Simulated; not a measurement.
# S2Er2F2, LDA with spin-orbit coupling: a self-consistent calculation at fixed positions

Program: an electronic-structure code (development build), plane waves with its own PAW datasets. The cell is a known structure type with other elements put in, at an estimated volume. It was generated, and needn't be a real material.

## Input

Lengths are in Å, energies in eV and positions fractional. Keys for the starting density, mixing and convergence are left out.

```yaml
crystal:
  lattice:
    - [4.002941, 0.0, 0.0]
    - [-2.001471, 3.466654, 0.0]
    - [-2.001471, 1.155551, 8.26821]
  atoms:
    - { symbol: S, position: [0.3911, 0.6089, 0.1733] }
    - { symbol: S, position: [0.6089, 0.3911, 0.8267] }
    - { symbol: Er, position: [0.5, 0.5, 0.5], spin: 3, spin_axis: [1.0, 0.0, 0.0] }
    - { symbol: F, position: [0.1673, 0.8327, 0.5019] }
    - { symbol: F, position: [0.8327, 0.1673, 0.4981] }
    - { symbol: Er, position: [0.0, 0.0, 0.0], spin: 3, spin_axis: [1.0, 0.0, 0.0] }
kpoints:
  mp_grid: { grid: [5, 5, 2], shift: [0.5, 0.5, 0.0] }
magnetization:
  noncollinear: true
  spin_orbit: true
scf:
  occupations: { method: fermi_dirac }
hamiltonian:
  pseudopotentials: { kind: paw_fr }
  xc: lda
basis:
  ecutwfc: 420
```

## Result

- Free energy: -27090.4615 eV per cell, -4515.0769 eV per atom (its zero depends on the PAW datasets)
- Energy extrapolated to zero smearing: -27090.2532 eV per cell
- Valence electrons: 70
- k-points at the start of the run: 26
- Spin: spinor wavefunctions
- Total spin moment of the cell: about (4.5, 2.6, -1.4) μB

Electrons near each atom are the smooth valence density's integral over a sphere (radii in Å: S 1.32, Er 1.40, F 0.96). The spheres may overlap, only waves up to 11 Å⁻¹ are summed, and the values aren't ionic charges. The spin moments are the program's own, under a smooth weight round each atom that overlaps its neighbours', so an atom can show some of a neighbour's spin and they needn't add up to the total.

| Atom | Electrons | Spin moment (x, y, z), μB |
|---|---|---|
| S 1 | 5.37 | 0.07, 0.04, -0.04 |
| S 2 | 5.37 | 0.07, 0.04, -0.04 |
| Er 3 | 19.88 | 2.20, 1.28, -0.04 |
| F 4 | 6.72 | 0.06, 0.04, 0.00 |
| F 5 | 6.72 | 0.06, 0.04, 0.00 |
| Er 6 | 19.90 | 1.90, 1.11, -1.18 |

Long-wave Fourier components of the smooth valence density, as its integral over the cell times exp(-iG·r), in electrons:

| h k l | d, Å | Re | Im |
|---|---|---|---|
| 0 0 1 | 8.268 | -8.55 | 0.00 |
| 0 0 2 | 4.134 | 41.9 | 0.00 |
| 0 1 0 | 3.433 | 0.76 | 0.00 |
| 1 -1 -1 | 3.433 | 0.76 | 0.00 |
| 1 0 0 | 3.433 | 0.76 | 0.00 |
| 0 1 1 | 3.339 | 26.1 | 0.00 |
| 1 0 -1 | 3.339 | 26.1 | 0.00 |
| 1 -1 0 | 3.339 | 26.1 | 0.00 |
| 0 1 -1 | 3.026 | 18.7 | 0.00 |
| 1 0 1 | 3.026 | 18.7 | 0.00 |
| 1 -1 -2 | 3.026 | 18.7 | 0.00 |
| 0 1 2 | 2.842 | 10.1 | 0.00 |
| 1 0 -2 | 2.842 | 10.1 | 0.00 |
| 1 -1 1 | 2.842 | 10.1 | 0.00 |

This state isn't known to be the ground state. An open f shell has many self-consistent states, and a run often ends in a higher one.
